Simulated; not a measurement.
# TiSnRu2, r2SCAN: a self-consistent calculation at fixed positions

Program: an electronic-structure code (development build), plane waves with its own PAW datasets. The cell is a slab in vacuum. It was generated, and needn't be a real material.

## Input

Lengths are in Å, energies in eV and positions fractional. Keys for the starting density, mixing and convergence are left out.

```yaml
crystal:
  lattice:
    - [4.282063, 0.0, 0.0]
    - [2.108442, 3.722658, 0.0]
    - [0.0, 0.0, 19.81780461]
  atoms:
    - { symbol: Ti, position: [0.527375, 0.547163, 0.42890725] }
    - { symbol: Sn, position: [0.159051, 0.258155, 0.52211528] }
    - { symbol: Ru, position: [0.613083, 0.548035, 0.57109275] }
    - { symbol: Ru, position: [0.851726, 0.823795, 0.46217] }
kpoints:
  mp_grid: { grid: [5, 5, 1], shift: [0.5, 0.0, 0.0] }
magnetization:
  spin_polarized: false
scf:
  occupations: { method: fermi_dirac }
  lower_state_search: "off"
hamiltonian:
  pseudopotentials: { kind: paw }
  xc: r2scan
efield:
  axis: 3
  dipole_correction: true
  amplitude: 0.001
basis:
  ecutwfc: 500
```

## Result

- Free energy: -20319.3214 eV per cell, -5079.8303 eV per atom (its zero depends on the PAW datasets)
- Energy extrapolated to zero smearing: -20319.2483 eV per cell
- Valence electrons: 58
- k-points at the start of the run: 13
- Spin: not polarised

Electrons near each atom are the smooth valence density's integral over a sphere (radii in Å: Ti 1.40, Sn 1.40, Ru 1.40). The spheres may overlap, only waves up to 11 Å⁻¹ are summed, and the values aren't ionic charges.

| Atom | Electrons |
|---|---|
| Ti 1 | 10.89 |
| Sn 2 | 12.73 |
| Ru 3 | 15.14 |
| Ru 4 | 15.36 |

Long-wave Fourier components of the smooth valence density, as the integral over the cell of the density times exp(-iG·r), in electrons:

| h k l | d, Å | Re | Im |
|---|---|---|---|
| 0 0 1 | 19.818 | -54.0 | -0.09 |
| 0 0 2 | 9.909 | 42.9 | 0.32 |
| 0 0 3 | 6.606 | -27.9 | -0.78 |
| 0 0 4 | 4.955 | 12.4 | 1.45 |
| 0 0 5 | 3.964 | 0.51 | -2.15 |
| 1 0 0 | 3.726 | -4.64 | 10.1 |
| 0 1 0 | 3.723 | -14.2 | 6.53 |
| 1 1 0 | 3.698 | -0.23 | -7.94 |
| 1 0 1 | 3.662 | 3.99 | -10.0 |
| 1 0 -1 | 3.662 | 2.61 | -7.85 |
| 0 1 1 | 3.659 | 15.7 | -8.24 |
| 0 1 -1 | 3.659 | 9.11 | -3.18 |
| 1 1 1 | 3.635 | 6.76 | 6.37 |
| 1 1 -1 | 3.635 | -4.34 | 7.31 |

This state isn't known to be the ground state.
